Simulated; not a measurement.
# S2YbNa, r2SCAN: a self-consistent calculation at fixed positions

Program: an electronic-structure code (development build), plane waves with its own PAW datasets. The cell is strained, with displaced atoms. It was generated, and needn't be a real material.

## Input

Lengths are in Å, energies in eV and positions fractional. Keys for the starting density, mixing and convergence are left out.

```yaml
crystal:
  lattice:
    - [3.949814, -0.035587, -0.027382]
    - [-2.005727, 3.482427, -0.015425]
    - [-2.031867, 1.115347, 6.755134]
  atoms:
    - { symbol: S, position: [0.326478, 0.79515, 0.798611] }
    - { symbol: S, position: [0.771167, 0.23702, 0.297366] }
    - { symbol: Yb, position: [0.998749, 0.048275, 0.994683] }
    - { symbol: Na, position: [0.415199, 0.474689, 0.481041] }
kpoints:
  mp_grid: { grid: [5, 5, 3], shift: [0.5, 0.0, 0.0] }
magnetization:
  spin_polarized: false
scf:
  occupations: { method: fermi_dirac }
  lower_state_search: standard
hamiltonian:
  pseudopotentials: { kind: paw }
  xc: r2scan
basis:
  ecutwfc: 500
```

## Result

- Free energy: -17112.3603 eV per cell, -4278.0901 eV per atom (its zero depends on the PAW datasets)
- Energy extrapolated to zero smearing: -17112.2509 eV per cell
- Valence electrons: 45
- k-points at the start of the run: 38
- Spin: not polarised

Electrons near each atom are the smooth valence density's integral over a sphere (radii in Å: S 1.32, Yb 1.40, Na 1.40). The spheres may overlap, only waves up to 11 Å⁻¹ are summed, and the values aren't ionic charges.

| Atom | Electrons |
|---|---|
| S 1 | 5.45 |
| S 2 | 5.29 |
| Yb 3 | 21.96 |
| Na 4 | 8.44 |

Long-wave Fourier components of the smooth valence density, as its integral over the cell times exp(-iG·r), in electrons:

| h k l | d, Å | Re | Im |
|---|---|---|---|
| 0 0 1 | 6.750 | 13.5 | -0.30 |
| 0 1 0 | 3.424 | 11.1 | -6.45 |
| 1 -1 -1 | 3.411 | 9.99 | 3.08 |
| 0 0 2 | 3.375 | 18.9 | 6.54 |
| 1 0 0 | 3.346 | 10.3 | -3.07 |
| 1 -1 0 | 3.268 | 16.7 | 9.09 |
| 0 1 1 | 3.260 | 17.6 | -0.28 |
| 1 0 -1 | 3.247 | 17.3 | 2.37 |
| 0 1 -1 | 2.882 | 26.5 | -4.05 |
| 1 -1 -2 | 2.860 | 26.4 | 6.64 |
| 1 0 1 | 2.799 | 24.5 | 1.88 |
| 1 0 -2 | 2.633 | 9.60 | -2.51 |
| 1 -1 1 | 2.625 | 8.57 | 2.13 |
| 0 1 2 | 2.610 | 8.14 | -5.42 |

This state isn't known to be the ground state.
